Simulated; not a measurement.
# O6ZnV2, Hartree-Fock: a self-consistent calculation at fixed positions

Program: an electronic-structure code (development build), plane waves with its own PAW datasets. The cell matches entry 1534159 of the Crystallography Open Database, at 1.009 times its volume per atom.

## Input

Lengths are in Å, energies in eV and positions fractional. Keys for the starting density, mixing and convergence are left out.

```yaml
crystal:
  lattice:
    - [0.0, 3.536712, 0.0]
    - [4.635038, -1.768356, 0.0]
    - [2.422056, 0.0, -6.133035]
  atoms:
    - { symbol: O, position: [0.995, 0.94, 0.716] }
    - { symbol: O, position: [0.055, 0.06, 0.284] }
    - { symbol: O, position: [0.703, 0.384, 0.432] }
    - { symbol: O, position: [0.319, 0.616, 0.568] }
    - { symbol: O, position: [0.703, 0.304, 0.891] }
    - { symbol: O, position: [0.399, 0.696, 0.109] }
    - { symbol: Zn, position: [0.0, 0.0, 0.0] }
    - { symbol: V, position: [0.826, 0.618, 0.653] }
    - { symbol: V, position: [0.208, 0.382, 0.347] }
kpoints:
  mp_grid: { grid: [3, 3, 2], shift: [0, 0, 0] }
magnetization:
  spin_polarized: false
scf:
  occupations: { method: fermi_dirac }
hamiltonian:
  pseudopotentials: { kind: paw }
  xc: hf
basis:
  ecutwfc: 420
```

## Result

The hybrid ran on the mesh above. Its free energy and density were then corrected to a 6×4×3 mesh, by adding the change that a PBE run showed between the two meshes.

- Free energy: -12405.4256 eV per cell, -1378.3806 eV per atom (its zero depends on the PAW datasets)
- Valence electrons: 74
- k-points at the start of the run: 8
- Spin: not polarised

Electrons near each atom are the smooth valence density's integral over a sphere (radii in Å: O 0.95, Zn 1.40, V 1.40). The spheres may overlap, only waves up to 11 Å⁻¹ are summed, and the values aren't ionic charges.

| Atom | Electrons |
|---|---|
| O 1 | 5.86 |
| O 2 | 5.86 |
| O 3 | 5.96 |
| O 4 | 5.96 |
| O 5 | 5.83 |
| O 6 | 5.83 |
| Zn 7 | 11.34 |
| V 8 | 13.85 |
| V 9 | 13.85 |

Long-wave Fourier components of the smooth valence density, as the integral over the cell of the density times exp(-iG·r), in electrons:

| h k l | d, Å | Re | Im |
|---|---|---|---|
| 0 0 1 | 6.133 | -5.89 | 0.00 |
| 0 1 1 | 4.360 | 9.05 | 0.00 |
| 0 1 0 | 4.311 | -6.07 | 0.00 |
| 1 0 0 | 3.272 | 15.2 | -0.12 |
| 1 -1 0 | 3.272 | 15.2 | -0.12 |
| 0 1 2 | 3.092 | 24.3 | 0.00 |
| 1 0 1 | 3.070 | -12.3 | 4.60 |
| 1 -1 -1 | 3.070 | -12.3 | 4.60 |
| 0 0 2 | 3.067 | 2.39 | 0.00 |
| 0 1 -1 | 3.040 | 26.2 | 0.00 |
| 1 0 -1 | 2.733 | 16.1 | -1.05 |
| 1 -1 1 | 2.733 | 16.1 | -1.05 |
| 1 0 2 | 2.412 | -2.76 | 2.63 |
| 1 -1 -2 | 2.412 | -2.76 | 2.63 |

This state isn't known to be the ground state.
